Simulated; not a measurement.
# I2NC4H3, PBE: a self-consistent calculation at fixed positions

Program: an electronic-structure code (development build), plane waves with its own PAW datasets. The cell is a crystal's, with a point defect. It was generated, and needn't be a real material.

## Input

Lengths are in Å, energies in eV and positions fractional. Keys for the starting density, mixing and convergence are left out.

```yaml
crystal:
  lattice:
    - [-3.387283, -0.031646, 3.174818]
    - [3.429674, 0.045208, 3.221369]
    - [0.11727, 8.539882, 3.216712]
  atoms:
    - { symbol: I, position: [0.026578, 0.027152, 0.656452] }
    - { symbol: I, position: [0.68702, 0.682401, 0.34224] }
    - { symbol: "N", position: [0.780169, 0.784533, 0.000615] }
    - { symbol: C, position: [0.740516, 0.73532, 0.86943] }
    - { symbol: C, position: [0.610991, 0.609669, 0.128015] }
    - { symbol: C, position: [0.522812, 0.519909, 0.859293] }
    - { symbol: H, position: [0.491647, 0.487706, 0.749742] }
    - { symbol: H, position: [0.238188, 0.242932, 0.252289] }
    - { symbol: C, position: [0.341396, 0.341398, 0.998217] }
    - { symbol: H, position: [0.168007, 0.169092, 7.9e-05] }
kpoints:
  mp_grid: { grid: [4, 4, 2], shift: [0.5, 0.5, 0.0] }
magnetization:
  spin_polarized: false
scf:
  occupations: { method: fermi_dirac }
  lower_state_search: "off"
hamiltonian:
  pseudopotentials: { kind: paw }
  xc: pbe
basis:
  ecutwfc: 420
```

## Result

- Free energy: -16452.0415 eV per cell, -1645.2041 eV per atom (its zero depends on the PAW datasets)
- Energy extrapolated to zero smearing: -16451.9263 eV per cell
- Valence electrons: 58
- k-points at the start of the run: 16
- Spin: not polarised

Electrons near each atom are the smooth valence density's integral over a sphere (radii in Å: I 1.40, N 1.02, C 1.06, H 0.66). The spheres may overlap, only waves up to 11 Å⁻¹ are summed, and the values aren't ionic charges.

| Atom | Electrons |
|---|---|
| I 1 | 15.09 |
| I 2 | 15.02 |
| N 3 | 5.55 |
| C 4 | 4.59 |
| C 5 | 4.12 |
| C 6 | 4.66 |
| H 7 | 0.85 |
| H 8 | 0.42 |
| C 9 | 4.03 |
| H 10 | 0.83 |

Long-wave Fourier components of the smooth valence density, as its integral over the cell times exp(-iG·r), in electrons:

| h k l | d, Å | Re | Im |
|---|---|---|---|
| 0 0 1 | 8.531 | -0.49 | 2.84 |
| 0 1 1 | 4.548 | 1.64 | 12.7 |
| 0 1 0 | 4.506 | 0.71 | 14.9 |
| 1 0 0 | 4.485 | 1.10 | 15.2 |
| 1 0 1 | 4.457 | 1.45 | 12.3 |
| 0 0 2 | 4.266 | -4.70 | 2.92 |
| 0 1 2 | 3.654 | -14.3 | -18.3 |
| 1 0 -1 | 3.614 | -16.5 | -12.5 |
| 0 1 -1 | 3.588 | -16.2 | -12.6 |
| 1 0 2 | 3.571 | -14.5 | -17.7 |
| 1 -1 0 | 3.408 | 37.8 | -0.33 |
| 1 1 1 | 3.198 | -10.6 | 22.4 |
| 1 -1 -1 | 3.189 | -0.10 | -1.81 |
| 1 -1 1 | 3.140 | -0.47 | 2.09 |

This state isn't known to be the ground state.
